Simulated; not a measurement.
# Ni4Mn4P4, PBE: a self-consistent calculation at fixed positions

Program: an electronic-structure code (development build), plane waves with its own PAW datasets. The cell is a known structure type with other elements put in, then strained and with its atoms displaced. It was generated, and needn't be a real material.

## Input

Lengths are in Å, energies in eV and positions fractional. Keys for the starting density, mixing and convergence are left out.

```yaml
crystal:
  lattice:
    - [5.869824, -0.024514, -0.024088]
    - [-0.014444, 3.492968, -0.038514]
    - [-0.027244, -0.073928, 6.681421]
  atoms:
    - { symbol: Ni, position: [0.168341, 0.231024, 0.414422] }
    - { symbol: Ni, position: [0.354337, 0.768305, 0.954192] }
    - { symbol: Ni, position: [0.636089, 0.266976, 0.067271] }
    - { symbol: Ni, position: [0.873449, 0.730447, 0.558702] }
    - { symbol: Mn, position: [0.036616, 0.225895, 0.823239] }
    - { symbol: Mn, position: [0.455982, 0.766437, 0.308668] }
    - { symbol: Mn, position: [0.526944, 0.258815, 0.685593] }
    - { symbol: Mn, position: [0.967503, 0.786744, 0.178929] }
    - { symbol: P, position: [0.748648, 0.269035, 0.381001] }
    - { symbol: P, position: [0.747295, 0.738279, 0.859904] }
    - { symbol: P, position: [0.284452, 0.221527, 0.123503] }
    - { symbol: P, position: [0.242165, 0.707578, 0.616509] }
kpoints:
  mp_grid: { grid: [3, 5, 3], shift: [0.0, 0.0, 0.5] }
magnetization:
  spin_polarized: false
scf:
  occupations: { method: fermi_dirac }
  lower_state_search: "off"
hamiltonian:
  pseudopotentials: { kind: paw }
  xc: pbe
basis:
  ecutwfc: 420
```

## Result

- Free energy: -41980.5429 eV per cell, -3498.3786 eV per atom (its zero depends on the PAW datasets)
- Energy extrapolated to zero smearing: -41980.2453 eV per cell
- Valence electrons: 152
- k-points at the start of the run: 23
- Spin: not polarised

Electrons near each atom are the smooth valence density's integral over a sphere (radii in Å: Ni 1.38, Mn 1.40, P 1.39). The spheres may overlap, only waves up to 11 Å⁻¹ are summed, and the values aren't ionic charges.

| Atom | Electrons |
|---|---|
| Ni 1 | 18.48 |
| Ni 2 | 18.56 |
| Ni 3 | 18.48 |
| Ni 4 | 18.48 |
| Mn 5 | 14.71 |
| Mn 6 | 15.02 |
| Mn 7 | 14.80 |
| Mn 8 | 14.67 |
| P 9 | 5.24 |
| P 10 | 5.23 |
| P 11 | 6.03 |
| P 12 | 5.27 |

Long-wave Fourier components of the smooth valence density, as its integral over the cell times exp(-iG·r), in electrons:

| h k l | d, Å | Re | Im |
|---|---|---|---|
| 0 0 1 | 6.680 | 2.52 | -4.75 |
| 1 0 0 | 5.870 | -1.91 | -4.92 |
| 1 0 -1 | 4.428 | -12.8 | -1.63 |
| 1 0 1 | 4.391 | -19.3 | 2.07 |
| 0 1 0 | 3.492 | 4.30 | -0.28 |
| 0 0 2 | 3.340 | 9.32 | -0.41 |
| 0 1 -1 | 3.123 | -8.91 | 3.00 |
| 0 1 1 | 3.067 | 14.3 | -3.60 |
| 1 -1 0 | 3.012 | 3.31 | -9.59 |
| 1 1 0 | 2.990 | 2.64 | -1.33 |
| 2 0 0 | 2.935 | 18.0 | 3.65 |
| 1 0 -2 | 2.913 | -30.9 | -2.79 |
| 1 0 2 | 2.893 | 29.6 | 2.61 |
| 1 -1 1 | 2.761 | -26.5 | 2.52 |

This state isn't known to be the ground state.
